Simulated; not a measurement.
# B4Zr2, PBE0: a self-consistent calculation at fixed positions

Program: an electronic-structure code (development build), plane waves with its own PAW datasets. The cell is a known structure type with other elements put in, at an estimated volume. It was generated, and needn't be a real material.

## Input

Lengths are in Å, energies in eV and positions fractional. Keys for the starting density, mixing and convergence are left out.

```yaml
crystal:
  lattice:
    - [3.100616, 0.0, 0.0]
    - [1.550308, -6.126688, 0.0]
    - [0.0, 0.0, -3.077132]
  atoms:
    - { symbol: B, position: [0.75, 0.5, 0.75] }
    - { symbol: B, position: [0.25, 0.5, 0.25] }
    - { symbol: Zr, position: [0.106, 0.788, 0.75] }
    - { symbol: Zr, position: [0.894, 0.212, 0.25] }
    - { symbol: B, position: [0.441, 0.118, 0.75] }
    - { symbol: B, position: [0.559, 0.882, 0.25] }
kpoints:
  mp_grid: { grid: [4, 2, 4], shift: [0, 0, 0] }
magnetization:
  spin_polarized: false
scf:
  occupations: { method: fermi_dirac, width: 0.0356 }
hamiltonian:
  pseudopotentials: { kind: paw }
  xc: pbe0
basis:
  ecutwfc: 420
```

## Result

The hybrid ran on the mesh above. Its free energy and density were then corrected to a 6×3×6 mesh, by adding the change that a PBE run showed between the two meshes.

- Free energy: -8991.3695 eV per cell, -1498.5616 eV per atom (its zero depends on the PAW datasets)
- Valence electrons: 36
- k-points at the start of the run: 18
- Spin: not polarised

Electrons near each atom are the smooth valence density's integral over a sphere (radii in Å: B 1.15, Zr 1.40). The spheres may overlap, only waves up to 11 Å⁻¹ are summed, and the values aren't ionic charges.

| Atom | Electrons |
|---|---|
| B 1 | 2.84 |
| B 2 | 2.84 |
| Zr 3 | 10.91 |
| Zr 4 | 10.91 |
| B 5 | 3.13 |
| B 6 | 3.13 |

Long-wave Fourier components of the smooth valence density, as its integral over the cell times exp(-iG·r), in electrons:

| h k l | d, Å | Re | Im |
|---|---|---|---|
| 0 1 0 | 6.127 | 3.44 | 0.00 |
| 0 2 0 | 3.063 | -7.99 | 0.00 |
| 1 0 0 | 3.006 | 6.82 | 0.00 |
| 1 1 0 | 3.006 | 6.83 | 0.00 |
| 0 1 1 | 2.750 | -8.74 | 0.00 |
| 0 1 -1 | 2.750 | 8.74 | 0.00 |
| 1 2 0 | 2.470 | -4.55 | 0.00 |
| 1 -1 0 | 2.470 | -4.56 | 0.00 |
| 0 2 1 | 2.171 | -2.01 | 0.00 |
| 0 2 -1 | 2.171 | 2.01 | 0.00 |
| 1 0 1 | 2.150 | 3.75 | 0.00 |
| 1 0 -1 | 2.150 | -3.75 | 0.00 |
| 1 1 1 | 2.150 | -3.75 | 0.00 |
| 1 1 -1 | 2.150 | 3.75 | 0.00 |

This state isn't known to be the ground state.
